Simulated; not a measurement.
# F12Rb4Th2, r2SCAN: a self-consistent calculation at fixed positions

Program: an electronic-structure code (development build), plane waves with its own PAW datasets. The cell is disordered. It was generated, and needn't be a real material.

## Input

Lengths are in Å, energies in eV and positions fractional. Keys for the starting density, mixing and convergence are left out.

```yaml
crystal:
  lattice:
    - [6.505596, 0.706404, 0.352413]
    - [0.237062, 7.356412, -1.326723]
    - [-0.278942, -0.090731, 7.030657]
  atoms:
    - { symbol: F, position: [0.817897, 0.334083, 0.298045] }
    - { symbol: F, position: [0.340384, 0.576455, 0.833789] }
    - { symbol: F, position: [0.602795, 0.781409, 0.283952] }
    - { symbol: F, position: [0.755107, 0.564422, 0.650384] }
    - { symbol: F, position: [0.469705, 0.384752, 0.722015] }
    - { symbol: F, position: [0.075758, 0.435877, 0.229073] }
    - { symbol: Rb, position: [0.378728, 0.576396, 0.445432] }
    - { symbol: Rb, position: [0.696832, 0.49777, 0.011365] }
    - { symbol: Rb, position: [0.634033, 0.106446, 0.464727] }
    - { symbol: Rb, position: [0.106288, 0.267873, 0.65632] }
    - { symbol: F, position: [0.737351, 0.709705, 0.461979] }
    - { symbol: F, position: [0.874499, 0.124254, 0.877575] }
    - { symbol: F, position: [0.63154, 0.181446, 0.843558] }
    - { symbol: F, position: [0.984972, 0.695825, 0.469944] }
    - { symbol: F, position: [0.740224, 0.950604, 0.109913] }
    - { symbol: F, position: [0.265906, 0.076752, 0.300293] }
    - { symbol: Th, position: [0.46298, 0.910815, 0.863187] }
    - { symbol: Th, position: [0.994905, 0.781634, 0.837369] }
kpoints:
  mp_grid: { grid: [3, 3, 3], shift: [0.5, 0.0, 0.0] }
magnetization:
  spin_polarized: false
scf:
  occupations: { method: fermi_dirac, width: 0.028 }
  lower_state_search: "off"
hamiltonian:
  pseudopotentials: { kind: paw }
  xc: r2scan
basis:
  ecutwfc: 500
```

## Result

- Free energy: -49311.7367 eV per cell, -2739.5409 eV per atom (its zero depends on the PAW datasets)
- Energy extrapolated to zero smearing: -49311.7139 eV per cell
- Valence electrons: 144
- k-points at the start of the run: 14
- Spin: not polarised

Electrons near each atom are the smooth valence density's integral over a sphere (radii in Å: F 0.96, Rb 1.40, Th 1.40). The spheres may overlap, only waves up to 11 Å⁻¹ are summed, and the values aren't ionic charges.

| Atom | Electrons |
|---|---|
| F 1 | 6.62 |
| F 2 | 6.73 |
| F 3 | 6.68 |
| F 4 | 6.69 |
| F 5 | 6.78 |
| F 6 | 6.59 |
| Rb 7 | 7.53 |
| Rb 8 | 7.55 |
| Rb 9 | 7.55 |
| Rb 10 | 7.49 |
| F 11 | 6.65 |
| F 12 | 6.73 |
| F 13 | 6.76 |
| F 14 | 6.68 |
| F 15 | 6.70 |
| F 16 | 6.64 |
| Th 17 | 8.41 |
| Th 18 | 8.42 |

Long-wave Fourier components of the smooth valence density, as its integral over the cell times exp(-iG·r), in electrons:

| h k l | d, Å | Re | Im |
|---|---|---|---|
| 0 1 0 | 7.276 | -9.00 | 5.26 |
| 0 0 1 | 6.902 | -6.15 | 10.7 |
| 1 0 0 | 6.495 | -7.77 | 24.9 |
| 0 1 -1 | 5.578 | 9.79 | -0.96 |
| 1 1 0 | 5.201 | -6.83 | 3.15 |
| 1 0 1 | 4.823 | 2.02 | -1.88 |
| 1 0 -1 | 4.641 | -5.59 | 9.17 |
| 0 1 1 | 4.582 | 15.1 | -8.31 |
| 1 -1 0 | 4.554 | -0.53 | 6.32 |
| 1 1 -1 | 4.388 | 27.4 | -17.1 |
| 1 -1 1 | 4.091 | 0.41 | 13.3 |
| 1 1 1 | 3.953 | -1.03 | 21.4 |
| 0 2 0 | 3.638 | 0.32 | -10.9 |
| 1 -1 -1 | 3.565 | -14.2 | 3.11 |

This state isn't known to be the ground state.
